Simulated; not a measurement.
# V2F6K2, r2SCAN: a self-consistent calculation at fixed positions

Program: an electronic-structure code (development build), plane waves with its own PAW datasets. The cell matches entry 4344527 of the Crystallography Open Database, at 0.967 times its volume per atom.

## Input

Lengths are in Å, energies in eV and positions fractional. Keys for the starting density, mixing and convergence are left out.

```yaml
crystal:
  lattice:
    - [4.08563692, 0.0, 0.0]
    - [0.0, 8.17127384, 0.0]
    - [0.0, 0.0, 4.08563692]
  atoms:
    - { symbol: V, position: [0.5, 0.25, 0.5], spin: 2.0 }
    - { symbol: V, position: [0.5, 0.75, 0.5], spin: -2.0 }
    - { symbol: F, position: [0.5, 0.25, 0.0] }
    - { symbol: F, position: [0.5, 0.75, 0.0] }
    - { symbol: F, position: [0.0, 0.25, 0.5] }
    - { symbol: F, position: [0.0, 0.75, 0.5] }
    - { symbol: F, position: [0.5, 0.0, 0.5] }
    - { symbol: F, position: [0.5, 0.5, 0.5] }
    - { symbol: K, position: [0.0, 0.0, 0.0] }
    - { symbol: K, position: [0.0, 0.5, 0.0] }
kpoints:
  mp_grid: { grid: [5, 3, 5], shift: [0.0, 0.5, 0.0] }
magnetization:
  spin_polarized: true
scf:
  occupations: { method: fermi_dirac, width: 0.0165 }
hamiltonian:
  pseudopotentials: { kind: paw }
  xc: r2scan
basis:
  ecutwfc: 500
```

## Result

- Free energy: -13791.1221 eV per cell, -1379.1122 eV per atom (its zero depends on the PAW datasets)
- Energy extrapolated to zero smearing: -13791.1221 eV per cell
- Valence electrons: 86
- k-points at the start of the run: 12
- Spin: collinear
- Total spin moment of the cell: about 0.0 μB

Electrons near each atom are the smooth valence density's integral over a sphere (radii in Å: V 1.40, F 0.96, K 1.40). The spheres may overlap, only waves up to 11 Å⁻¹ are summed, and the values aren't ionic charges. The spin moments are the program's own, from other spheres that don't overlap.

| Atom | Electrons | Spin moment, μB |
|---|---|---|
| V 1 | 12.47 | 2.23 |
| V 2 | 12.47 | -2.23 |
| F 3 | 6.78 | 0.04 |
| F 4 | 6.78 | -0.04 |
| F 5 | 6.78 | 0.04 |
| F 6 | 6.78 | -0.04 |
| F 7 | 6.78 | 0.00 |
| F 8 | 6.78 | 0.00 |
| K 9 | 7.83 | 0.00 |
| K 10 | 7.83 | 0.00 |

Long-wave Fourier components of the smooth valence density, as its integral over the cell times exp(-iG·r), in electrons:

| h k l | d, Å | Re | Im |
|---|---|---|---|
| 0 0 1 | 4.086 | -19.7 | 0.00 |
| 0 2 0 | 4.086 | -19.7 | 0.00 |
| 1 0 0 | 4.086 | -19.7 | 0.00 |
| 0 2 1 | 2.889 | 15.3 | 0.00 |
| 0 2 -1 | 2.889 | 15.3 | 0.00 |
| 1 0 1 | 2.889 | 15.3 | 0.00 |
| 1 0 -1 | 2.889 | 15.3 | 0.00 |
| 1 2 0 | 2.889 | 15.3 | 0.00 |
| 1 -2 0 | 2.889 | 15.3 | 0.00 |
| 1 2 1 | 2.359 | 22.0 | 0.00 |
| 1 2 -1 | 2.359 | 22.0 | 0.00 |
| 1 -2 1 | 2.359 | 22.0 | 0.00 |
| 1 -2 -1 | 2.359 | 22.0 | 0.00 |
| 0 0 2 | 2.043 | 42.7 | 0.00 |

This state isn't known to be the ground state.
